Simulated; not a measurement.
# Ce2Ag4, r2SCAN: a self-consistent calculation at fixed positions

Program: an electronic-structure code (development build), plane waves with its own PAW datasets. The cell is a known structure type with other elements put in, then strained and with its atoms displaced. It was generated, and needn't be a real material.

## Input

Lengths are in Å, energies in eV and positions fractional. Keys for the starting density, mixing and convergence are left out.

```yaml
crystal:
  lattice:
    - [-0.167926, 4.016397, 4.365279]
    - [4.042051, -0.037748, 4.2351]
    - [4.196761, 4.040929, -0.192458]
  atoms:
    - { symbol: Ce, position: [0.027177, 0.979147, 0.988268] }
    - { symbol: Ce, position: [0.229105, 0.223316, 0.276131] }
    - { symbol: Ag, position: [0.597974, 0.626459, 0.656905] }
    - { symbol: Ag, position: [0.141136, 0.630169, 0.609614] }
    - { symbol: Ag, position: [0.632971, 0.628156, 0.124776] }
    - { symbol: Ag, position: [0.624302, 0.114279, 0.616802] }
kpoints:
  mp_grid: { grid: [4, 4, 4], shift: [0.5, 0.5, 0.0] }
magnetization:
  spin_polarized: false
scf:
  occupations: { method: fermi_dirac, width: 0.0748 }
  lower_state_search: standard
hamiltonian:
  pseudopotentials: { kind: paw }
  xc: r2scan
basis:
  ecutwfc: 500
```

## Result

- Free energy: -43594.6603 eV per cell, -7265.7767 eV per atom (its zero depends on the PAW datasets)
- Energy extrapolated to zero smearing: -43594.4974 eV per cell
- Valence electrons: 100
- k-points at the start of the run: 32
- Spin: not polarised

Electrons near each atom are the smooth valence density's integral over a sphere (radii in Å: Ce 1.40, Ag 1.40). The spheres may overlap, only waves up to 11 Å⁻¹ are summed, and the values aren't ionic charges.

| Atom | Electrons |
|---|---|
| Ce 1 | 9.24 |
| Ce 2 | 9.24 |
| Ag 3 | 18.06 |
| Ag 4 | 18.05 |
| Ag 5 | 18.04 |
| Ag 6 | 18.04 |

Long-wave Fourier components of the smooth valence density, as its integral over the cell times exp(-iG·r), in electrons:

| h k l | d, Å | Re | Im |
|---|---|---|---|
| 0 0 1 | 4.992 | -15.4 | 15.9 |
| 1 0 0 | 4.955 | -16.4 | 10.9 |
| 0 1 0 | 4.769 | -12.2 | 17.5 |
| 1 1 1 | 4.712 | -15.2 | -15.2 |
| 1 1 0 | 4.387 | 2.70 | -2.44 |
| 0 1 1 | 4.195 | -3.90 | 1.67 |
| 1 0 1 | 4.047 | 1.16 | -0.46 |
| 1 0 -1 | 3.152 | 8.70 | 7.63 |
| 0 1 -1 | 2.997 | 8.31 | 2.57 |
| 2 1 1 | 2.953 | 8.57 | 0.75 |
| 1 2 1 | 2.924 | 8.43 | -1.73 |
| 1 -1 0 | 2.918 | 8.25 | 2.00 |
| 1 1 2 | 2.907 | 8.59 | 7.01 |
| 1 1 -1 | 2.681 | 16.8 | -25.5 |

This state isn't known to be the ground state.
